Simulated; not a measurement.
# Sc2Hf2Cl2, a composed functional: a self-consistent calculation at fixed positions

Program: an electronic-structure code (development build), plane waves with its own PAW datasets. The cell is disordered. It was generated, and needn't be a real material.

## Input

Lengths are in Å, energies in eV and positions fractional. Keys for the starting density, mixing and convergence are left out.

```yaml
crystal:
  lattice:
    - [5.201343, -1.413134, 1.212063]
    - [-1.532977, 5.389926, 0.803447]
    - [0.620265, 0.01834, 5.138039]
  atoms:
    - { symbol: Sc, position: [0.693425, 0.655844, 0.088159] }
    - { symbol: Sc, position: [0.550705, 0.401399, 0.663653] }
    - { symbol: Hf, position: [0.314557, 0.815661, 0.950538] }
    - { symbol: Hf, position: [0.869661, 0.238149, 0.006435] }
    - { symbol: Cl, position: [0.850975, 0.15476, 0.52341] }
    - { symbol: Cl, position: [0.229503, 0.157085, 0.215463] }
kpoints:
  mp_grid: { grid: [4, 4, 4], shift: [0.0, 0.0, 0.0] }
magnetization:
  spin_polarized: false
scf:
  occupations: { method: gaussian, width: 0.026 }
  lower_state_search: "off"
hamiltonian:
  pseudopotentials: { kind: paw }
  xc: { exchange: pbe, correlation: pbe }
basis:
  ecutwfc: 420
```

## Result

- Free energy: -37870.1578 eV per cell, -6311.6930 eV per atom (its zero depends on the PAW datasets)
- Energy extrapolated to zero smearing: -37870.1568 eV per cell
- Valence electrons: 88
- k-points at the start of the run: 36
- Spin: not polarised

Electrons near each atom are the smooth valence density's integral over a sphere (radii in Å: Sc 1.40, Hf 1.40, Cl 1.28). The spheres may overlap, only waves up to 11 Å⁻¹ are summed, and the values aren't ionic charges.

| Atom | Electrons |
|---|---|
| Sc 1 | 9.81 |
| Sc 2 | 9.69 |
| Hf 3 | 24.07 |
| Hf 4 | 24.09 |
| Cl 5 | 6.50 |
| Cl 6 | 6.48 |

Long-wave Fourier components of the smooth valence density, as its integral over the cell times exp(-iG·r), in electrons:

| h k l | d, Å | Re | Im |
|---|---|---|---|
| 0 1 0 | 4.744 | 4.34 | -8.21 |
| 1 -1 0 | 4.734 | -20.2 | 9.52 |
| 0 0 1 | 4.631 | 40.9 | 4.35 |
| 1 0 0 | 4.398 | -0.95 | 5.34 |
| 1 0 1 | 4.240 | 8.22 | -11.0 |
| 0 1 1 | 4.014 | 4.29 | 5.45 |
| 1 -1 1 | 3.591 | -23.1 | 1.95 |
| 1 -1 -1 | 3.087 | -25.7 | 18.9 |
| 0 1 -1 | 2.886 | 7.81 | 8.09 |
| 1 1 1 | 2.856 | 11.1 | -14.9 |
| 1 -2 0 | 2.813 | -24.4 | 9.24 |
| 2 -1 1 | 2.688 | -16.3 | 16.6 |
| 1 0 -1 | 2.663 | 1.05 | 4.65 |
| 1 1 0 | 2.602 | 25.5 | -26.0 |

This state isn't known to be the ground state.
